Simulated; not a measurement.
# Co2Ru2O8, PBE +U: a self-consistent calculation at fixed positions

Program: an electronic-structure code (development build), plane waves with its own PAW datasets. The cell is a known structure type with other elements put in, at an estimated volume. It was generated, and needn't be a real material.

## Input

Lengths are in Å, energies in eV and positions fractional. Keys for the starting density, mixing and convergence are left out.

```yaml
crystal:
  lattice:
    - [4.67202692, 0.0, 0.0]
    - [0.0, 5.57523238, 0.0]
    - [-0.09621419, 0.0, 4.83490995]
  atoms:
    - { symbol: Co, position: [0.5, 0.6849, 0.25] }
    - { symbol: Co, position: [0.5, 0.3151, 0.75] }
    - { symbol: Ru, position: [0.0, 0.18, 0.25] }
    - { symbol: Ru, position: [0.0, 0.82, 0.75] }
    - { symbol: O, position: [0.211, 0.102, 0.941] }
    - { symbol: O, position: [0.789, 0.102, 0.559] }
    - { symbol: O, position: [0.789, 0.898, 0.059] }
    - { symbol: O, position: [0.211, 0.898, 0.441] }
    - { symbol: O, position: [0.25, 0.375, 0.392] }
    - { symbol: O, position: [0.75, 0.375, 0.108] }
    - { symbol: O, position: [0.75, 0.625, 0.608] }
    - { symbol: O, position: [0.25, 0.625, 0.892] }
kpoints:
  mp_grid: { grid: [4, 3, 4], shift: [0.5, 0.0, 0.0] }
magnetization:
  spin_polarized: true
scf:
  occupations: { method: gaussian, width: 0.0121 }
hamiltonian:
  pseudopotentials: { kind: paw }
  xc: pbe
  hubbard:
    projectors: all-electron-ortho-atomic
    sites: [{ species: Co, l: d, u_eff: 4.07 }]
total_charge: -1
basis:
  ecutwfc: 420
```

## Result

- Free energy: -26524.1991 eV per cell, -2210.3499 eV per atom (its zero depends on the PAW datasets)
- Energy extrapolated to zero smearing: -26524.1989 eV per cell
- Valence electrons: 115
- k-points at the start of the run: 24 (the crystal's symmetry wasn't imposed)
- Spin: collinear
- Total spin moment of the cell: about 2.0 μB

Electrons near each atom are the smooth valence density's integral over a sphere (radii in Å: Co 1.39, Ru 1.40, O 0.95). The spheres may overlap, only waves up to 11 Å⁻¹ are summed, and the values aren't ionic charges. The spin moments are the program's own, from other spheres that don't overlap.

| Atom | Electrons | Spin moment, μB |
|---|---|---|
| Co 1 | 16.47 | 2.43 |
| Co 2 | 16.47 | 2.42 |
| Ru 3 | 17.01 | -0.71 |
| Ru 4 | 17.01 | -0.71 |
| O 5 | 5.79 | -0.06 |
| O 6 | 5.79 | -0.07 |
| O 7 | 5.79 | -0.06 |
| O 8 | 5.79 | -0.07 |
| O 9 | 5.81 | -0.12 |
| O 10 | 5.81 | -0.14 |
| O 11 | 5.81 | -0.12 |
| O 12 | 5.81 | -0.14 |

Long-wave Fourier components of the smooth valence density, as its integral over the cell times exp(-iG·r), in electrons:

| h k l | d, Å | Re | Im |
|---|---|---|---|
| 0 1 0 | 5.575 | 1.40 | 0.00 |
| 1 0 0 | 4.671 | 0.96 | 0.00 |
| 0 1 1 | 3.653 | 0.57 | 0.00 |
| 0 1 -1 | 3.653 | -0.65 | 0.00 |
| 1 1 0 | 3.580 | 23.6 | 0.00 |
| 1 -1 0 | 3.580 | 23.6 | 0.00 |
| 1 0 1 | 3.326 | 0.02 | 0.00 |
| 1 1 -1 | 2.899 | 38.1 | 0.00 |
| 1 -1 -1 | 2.899 | -38.1 | 0.00 |
| 1 1 1 | 2.857 | -37.4 | 0.00 |
| 1 -1 1 | 2.857 | 37.5 | 0.00 |
| 0 2 0 | 2.788 | -22.9 | 0.00 |
| 0 0 2 | 2.417 | -22.8 | 0.00 |
| 0 2 1 | 2.415 | -13.0 | 0.00 |

This state isn't known to be the ground state.
